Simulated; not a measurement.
# Pd4As4Se4, r2SCAN: a self-consistent calculation at fixed positions

Program: an electronic-structure code (development build), plane waves with its own PAW datasets. The cell is strained, with displaced atoms. It was generated, and needn't be a real material.

## Input

Lengths are in Å, energies in eV and positions fractional. Keys for the starting density, mixing and convergence are left out.

```yaml
crystal:
  lattice:
    - [6.197001, -0.107532, -0.017976]
    - [-0.107532, 6.095769, 0.07509]
    - [-0.017976, 0.07509, 6.235466]
  atoms:
    - { symbol: Pd, position: [0.001385, 0.971835, 0.948822] }
    - { symbol: Pd, position: [0.468651, 0.036959, 0.487453] }
    - { symbol: Pd, position: [0.523278, 0.493035, 0.019749] }
    - { symbol: Pd, position: [0.021055, 0.498035, 0.540459] }
    - { symbol: As, position: [0.605224, 0.61709, 0.573068] }
    - { symbol: As, position: [0.916007, 0.376289, 0.068771] }
    - { symbol: As, position: [0.136813, 0.9368, 0.410719] }
    - { symbol: As, position: [0.375522, 0.157306, 0.914915] }
    - { symbol: Se, position: [0.371501, 0.437815, 0.405374] }
    - { symbol: Se, position: [0.114273, 0.575934, 0.915452] }
    - { symbol: Se, position: [0.877214, 0.152836, 0.635944] }
    - { symbol: Se, position: [0.602932, 0.910887, 0.025913] }
kpoints:
  mp_grid: { grid: [3, 3, 3], shift: [0.5, 0.5, 0.0] }
magnetization:
  spin_polarized: false
scf:
  occupations: { method: methfessel_paxton, width: 0.0459 }
  lower_state_search: "off"
hamiltonian:
  pseudopotentials: { kind: paw }
  xc: r2scan
basis:
  ecutwfc: 500
```

## Result

- Free energy: -69311.7304 eV per cell, -5775.9775 eV per atom (its zero depends on the PAW datasets)
- Energy extrapolated to zero smearing: -69311.7298 eV per cell
- Valence electrons: 196
- k-points at the start of the run: 14
- Spin: not polarised

Electrons near each atom are the smooth valence density's integral over a sphere (radii in Å: Pd 1.40, As 1.40, Se 1.40). The spheres may overlap, only waves up to 11 Å⁻¹ are summed, and the values aren't ionic charges.

| Atom | Electrons |
|---|---|
| Pd 1 | 17.45 |
| Pd 2 | 17.43 |
| Pd 3 | 17.45 |
| Pd 4 | 17.49 |
| As 5 | 14.26 |
| As 6 | 14.62 |
| As 7 | 14.12 |
| As 8 | 14.34 |
| Se 9 | 15.53 |
| Se 10 | 15.76 |
| Se 11 | 15.28 |
| Se 12 | 15.24 |

Long-wave Fourier components of the smooth valence density, as the integral over the cell of the density times exp(-iG·r), in electrons:

| h k l | d, Å | Re | Im |
|---|---|---|---|
| 0 0 1 | 6.234 | 5.21 | 13.6 |
| 1 0 0 | 6.194 | 0.29 | -8.79 |
| 0 1 0 | 6.092 | -6.01 | -11.1 |
| 1 -1 0 | 4.421 | -0.06 | 4.66 |
| 0 1 1 | 4.411 | 4.36 | 4.10 |
| 1 0 -1 | 4.405 | 10.5 | -4.44 |
| 1 0 1 | 4.383 | -3.92 | 20.8 |
| 0 1 -1 | 4.305 | -1.11 | -2.60 |
| 1 1 0 | 4.269 | -2.48 | -0.43 |
| 1 -1 -1 | 3.643 | 12.5 | 5.85 |
| 1 -1 1 | 3.571 | 1.19 | -1.93 |
| 1 1 1 | 3.545 | -0.20 | 5.47 |
| 1 1 -1 | 3.501 | 3.97 | 10.2 |
| 0 0 2 | 3.117 | 84.2 | 7.98 |

This state isn't known to be the ground state.
